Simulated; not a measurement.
# K2Sn2Sb2, r2SCAN: a self-consistent calculation at fixed positions

Program: an electronic-structure code (development build), plane waves with its own PAW datasets. The cell is disordered. It was generated, and needn't be a real material.

## Input

Lengths are in Å, energies in eV and positions fractional. Keys for the starting density, mixing and convergence are left out.

```yaml
crystal:
  lattice:
    - [6.257844, -1.311461, 1.453724]
    - [-0.175166, 4.647362, -1.030184]
    - [0.199063, 0.145806, 7.592819]
  atoms:
    - { symbol: K, position: [0.831884, 0.694996, 0.074501] }
    - { symbol: K, position: [0.308471, 0.92885, 0.327886] }
    - { symbol: Sn, position: [0.606072, 0.716612, 0.573963] }
    - { symbol: Sn, position: [0.436539, 0.200613, 0.864428] }
    - { symbol: Sb, position: [0.016801, 0.163854, 0.746242] }
    - { symbol: Sb, position: [0.901578, 0.298011, 0.41182] }
kpoints:
  mp_grid: { grid: [3, 4, 3], shift: [0.0, 0.0, 0.5] }
magnetization:
  spin_polarized: false
scf:
  occupations: { method: fermi_dirac }
  lower_state_search: "off"
hamiltonian:
  pseudopotentials: { kind: paw }
  xc: r2scan
basis:
  ecutwfc: 500
```

## Result

- Free energy: -28160.9724 eV per cell, -4693.4954 eV per atom (its zero depends on the PAW datasets)
- Energy extrapolated to zero smearing: -28160.9187 eV per cell
- Valence electrons: 76
- k-points at the start of the run: 19
- Spin: not polarised

Electrons near each atom are the smooth valence density's integral over a sphere (radii in Å: K 1.40, Sn 1.40, Sb 1.40). The spheres may overlap, only waves up to 11 Å⁻¹ are summed, and the values aren't ionic charges.

| Atom | Electrons |
|---|---|
| K 1 | 7.85 |
| K 2 | 7.84 |
| Sn 3 | 12.09 |
| Sn 4 | 12.08 |
| Sb 5 | 13.01 |
| Sb 6 | 13.04 |

Long-wave Fourier components of the smooth valence density, as the integral over the cell of the density times exp(-iG·r), in electrons:

| h k l | d, Å | Re | Im |
|---|---|---|---|
| 0 0 1 | 7.296 | -11.5 | 11.0 |
| 1 0 0 | 6.172 | 4.03 | 8.43 |
| 1 0 1 | 5.257 | -1.23 | -10.9 |
| 0 1 0 | 4.530 | 7.26 | -11.7 |
| 1 0 -1 | 4.308 | -5.15 | -2.18 |
| 1 -1 0 | 4.164 | 6.11 | 2.79 |
| 0 1 -1 | 4.116 | -9.71 | -6.89 |
| 1 -1 1 | 4.113 | 0.27 | -3.04 |
| 0 0 2 | 3.648 | -1.06 | 10.8 |
| 0 1 1 | 3.627 | 12.7 | 2.36 |
| 1 0 2 | 3.457 | 4.26 | 13.5 |
| 1 1 0 | 3.292 | -7.56 | -23.4 |
| 1 -1 -1 | 3.265 | 11.3 | -32.7 |
| 1 -1 2 | 3.192 | 6.85 | -18.4 |

This state isn't known to be the ground state.
